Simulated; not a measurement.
# Ta2S7K2Sr, PBE with spin-orbit coupling: a self-consistent calculation at fixed positions

Program: an electronic-structure code (development build), plane waves with its own PAW datasets. The cell is a known structure type with other elements put in, at an estimated volume. It was generated, and needn't be a real material.

## Input

Lengths are in Å, energies in eV and positions fractional. Keys for the starting density, mixing and convergence are left out.

```yaml
crystal:
  lattice:
    - [0.0, 4.54112, 0.0]
    - [4.54112, 0.0, 0.0]
    - [2.27056, 2.27056, -12.410094]
  atoms:
    - { symbol: Ta, position: [0.40372, 0.40372, 0.19256] }
    - { symbol: Ta, position: [0.59628, 0.59628, 0.80744] }
    - { symbol: S, position: [0.6798, 0.6798, 0.6404] }
    - { symbol: S, position: [0.3202, 0.3202, 0.3596] }
    - { symbol: S, position: [0.5, 0.5, 0.0] }
    - { symbol: S, position: [0.0862, 0.5862, 0.8276] }
    - { symbol: S, position: [0.5862, 0.0862, 0.8276] }
    - { symbol: S, position: [0.9138, 0.4138, 0.1724] }
    - { symbol: S, position: [0.4138, 0.9138, 0.1724] }
    - { symbol: K, position: [0.1934, 0.1934, 0.6132] }
    - { symbol: K, position: [0.8066, 0.8066, 0.3868] }
    - { symbol: Sr, position: [0.0, 0.0, 0.0] }
kpoints:
  mp_grid: { grid: [4, 4, 2], shift: [0.5, 0.5, 0.0] }
magnetization:
  noncollinear: true
  spin_orbit: true
scf:
  occupations: { method: methfessel_paxton, width: 0.0117 }
hamiltonian:
  pseudopotentials: { kind: paw_fr }
  xc: pbe
basis:
  ecutwfc: 420
```

## Result

- Free energy: -32855.0432 eV per cell, -2737.9203 eV per atom (its zero depends on the PAW datasets)
- Energy extrapolated to zero smearing: -32855.0432 eV per cell
- Valence electrons: 96
- k-points at the start of the run: 12
- Spin: spinor wavefunctions, with every site's spin moment under 0.01 μB

Electrons near each atom are the smooth valence density's integral over a sphere (radii in Å: Ta 1.40, S 1.32, K 1.40, Sr 1.40). The spheres may overlap, only waves up to 11 Å⁻¹ are summed, and the values aren't ionic charges.

| Atom | Electrons |
|---|---|
| Ta 1 | 12.05 |
| Ta 2 | 12.05 |
| S 3 | 5.69 |
| S 4 | 5.69 |
| S 5 | 5.65 |
| S 6 | 5.71 |
| S 7 | 5.71 |
| S 8 | 5.71 |
| S 9 | 5.71 |
| K 10 | 7.84 |
| K 11 | 7.84 |
| Sr 12 | 8.03 |

Long-wave Fourier components of the smooth valence density, as its integral over the cell times exp(-iG·r), in electrons:

| h k l | d, Å | Re | Im |
|---|---|---|---|
| 0 0 1 | 12.410 | 14.4 | 0.00 |
| 0 0 2 | 6.205 | -14.2 | 0.00 |
| 0 1 0 | 4.467 | -11.8 | 0.00 |
| 0 1 1 | 4.467 | -11.8 | 0.00 |
| 1 0 0 | 4.467 | -11.8 | 0.00 |
| 1 0 1 | 4.467 | -11.8 | 0.00 |
| 0 0 3 | 4.137 | -6.91 | 0.00 |
| 0 1 2 | 3.981 | 2.98 | 0.00 |
| 0 1 -1 | 3.981 | 2.98 | 0.00 |
| 1 0 2 | 3.981 | 2.98 | 0.00 |
| 1 0 -1 | 3.981 | 2.98 | 0.00 |
| 0 1 3 | 3.351 | 22.2 | 0.00 |
| 0 1 -2 | 3.351 | 22.2 | 0.00 |
| 1 0 3 | 3.351 | 22.2 | 0.00 |

This state isn't known to be the ground state.
